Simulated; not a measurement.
# Tl3Lu, a composed functional: a self-consistent calculation at fixed positions

Program: an electronic-structure code (development build), plane waves with its own PAW datasets. The cell is strained, with displaced atoms. It was generated, and needn't be a real material.

## Input

Lengths are in Å, energies in eV and positions fractional. Keys for the starting density, mixing and convergence are left out.

```yaml
crystal:
  lattice:
    - [4.6499, -9.0e-05, 0.000518]
    - [-9.0e-05, 4.653967, -0.00333]
    - [0.000518, -0.00333, 4.65823]
  atoms:
    - { symbol: Tl, position: [0.982338, 0.484893, 0.499292] }
    - { symbol: Tl, position: [0.430312, 0.024636, 0.52763] }
    - { symbol: Tl, position: [0.531801, 0.445134, 0.052989] }
    - { symbol: Lu, position: [0.959757, 0.9745, 0.937845] }
kpoints:
  mp_grid: { grid: [2, 2, 2], shift: [0, 0, 0] }
magnetization:
  spin_polarized: false
scf:
  occupations: { method: fermi_dirac }
hamiltonian:
  pseudopotentials: { kind: paw }
  xc: { exchange: pbe, correlation: pbe, exx: { coeff: 0.205 } }
basis:
  ecutwfc: 420
```

## Result

The hybrid ran on the mesh above. Its free energy and density were then corrected to a 4×4×4 mesh, by adding the change that a PBE run showed between the two meshes.

- Free energy: -49064.0358 eV per cell, -12266.0090 eV per atom (its zero depends on the PAW datasets)
- Valence electrons: 64
- k-points at the start of the run: 8
- Spin: not polarised

Electrons near each atom are the smooth valence density's integral over a sphere (radii in Å: Tl 1.40, Lu 1.40). The spheres may overlap, only waves up to 11 Å⁻¹ are summed, and the values aren't ionic charges.

| Atom | Electrons |
|---|---|
| Tl 1 | 11.41 |
| Tl 2 | 11.42 |
| Tl 3 | 11.40 |
| Lu 4 | 22.81 |

Long-wave Fourier components of the smooth valence density, as its integral over the cell times exp(-iG·r), in electrons:

| h k l | d, Å | Re | Im |
|---|---|---|---|
| 0 0 1 | 4.658 | 9.05 | 6.42 |
| 0 1 0 | 4.654 | 11.3 | -2.38 |
| 1 0 0 | 4.650 | 11.4 | 4.10 |
| 0 1 -1 | 3.295 | 11.5 | -8.37 |
| 1 0 1 | 3.291 | 7.55 | 15.8 |
| 1 0 -1 | 3.291 | 8.88 | 0.05 |
| 0 1 1 | 3.290 | 8.05 | 12.5 |
| 1 -1 0 | 3.289 | 10.5 | -6.60 |
| 1 1 0 | 3.289 | 9.22 | 4.62 |
| 1 -1 1 | 2.688 | 29.6 | 5.36 |
| 1 1 -1 | 2.688 | 32.7 | 7.02 |
| 1 1 1 | 2.686 | 29.0 | 12.3 |
| 1 -1 -1 | 2.686 | 31.5 | -1.69 |
| 0 0 2 | 2.329 | 23.7 | 5.41 |

This state isn't known to be the ground state.
